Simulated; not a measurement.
# NaSn3GdPb3, PBE: a self-consistent calculation at fixed positions

Program: an electronic-structure code (development build), plane waves with its own PAW datasets. The cell is a stack of two films. It was generated, and needn't be a real material.

## Input

Lengths are in Å, energies in eV and positions fractional. Keys for the starting density, mixing and convergence are left out.

```yaml
crystal:
  lattice:
    - [4.691191, -0.052038, -0.045938]
    - [0.052038, -4.759402, 0.099564]
    - [-0.094681, -0.205207, 9.762787]
  atoms:
    - { symbol: Na, position: [0.612545, 0.545171, 0.336008] }
    - { symbol: Sn, position: [0.105427, 0.588502, 0.121583] }
    - { symbol: Sn, position: [0.612558, 0.090592, 0.132114] }
    - { symbol: Sn, position: [0.122619, 0.166929, 0.354549] }
    - { symbol: Gd, position: [0.80579, 0.155978, 0.855171] }
    - { symbol: Pb, position: [0.235668, 0.702939, 0.830712] }
    - { symbol: Pb, position: [0.807731, 0.733464, 0.59314] }
    - { symbol: Pb, position: [0.293489, 0.178665, 0.581665] }
kpoints:
  mp_grid: { grid: [4, 4, 2], shift: [0.5, 0.5, 0.5] }
magnetization:
  spin_polarized: true
scf:
  occupations: { method: fermi_dirac }
hamiltonian:
  pseudopotentials: { kind: paw }
  xc: pbe
basis:
  ecutwfc: 420
```

## Result

- Free energy: -64608.3987 eV per cell, -8076.0498 eV per atom (its zero depends on the PAW datasets)
- Energy extrapolated to zero smearing: -64608.3175 eV per cell
- Valence electrons: 111
- k-points at the start of the run: 16
- Spin: collinear
- Total spin moment of the cell: about 6.9 μB

Electrons near each atom are the smooth valence density's integral over a sphere (radii in Å: Na 1.40, Sn 1.40, Gd 1.40, Pb 1.40). The spheres may overlap, only waves up to 11 Å⁻¹ are summed, and the values aren't ionic charges. The spin moments are the program's own, from other spheres that don't overlap.

| Atom | Electrons | Spin moment, μB |
|---|---|---|
| Na 1 | 8.45 | 0.00 |
| Sn 2 | 12.19 | 0.00 |
| Sn 3 | 12.24 | -0.01 |
| Sn 4 | 12.49 | 0.00 |
| Gd 5 | 15.76 | 6.86 |
| Pb 6 | 12.17 | -0.01 |
| Pb 7 | 12.09 | -0.01 |
| Pb 8 | 12.31 | 0.00 |

Long-wave Fourier components of the smooth valence density, as its integral over the cell times exp(-iG·r), in electrons:

| h k l | d, Å | Re | Im |
|---|---|---|---|
| 0 0 1 | 9.755 | 0.36 | 1.71 |
| 0 0 2 | 4.877 | -6.38 | -0.81 |
| 0 1 0 | 4.755 | 6.16 | -7.89 |
| 1 0 0 | 4.690 | 8.84 | 0.02 |
| 0 1 1 | 4.348 | -6.23 | 8.68 |
| 1 0 -1 | 4.260 | 4.03 | 1.09 |
| 0 1 -1 | 4.205 | 6.65 | -4.47 |
| 1 0 1 | 4.194 | -0.92 | 9.30 |
| 0 1 2 | 3.479 | 11.7 | -0.57 |
| 1 0 -2 | 3.415 | 0.88 | -5.59 |
| 1 1 0 | 3.377 | -1.60 | 9.08 |
| 1 0 2 | 3.347 | -0.23 | 4.34 |
| 0 1 -2 | 3.335 | -6.91 | -1.21 |
| 1 -1 0 | 3.302 | -3.82 | 3.37 |

This state isn't known to be the ground state.
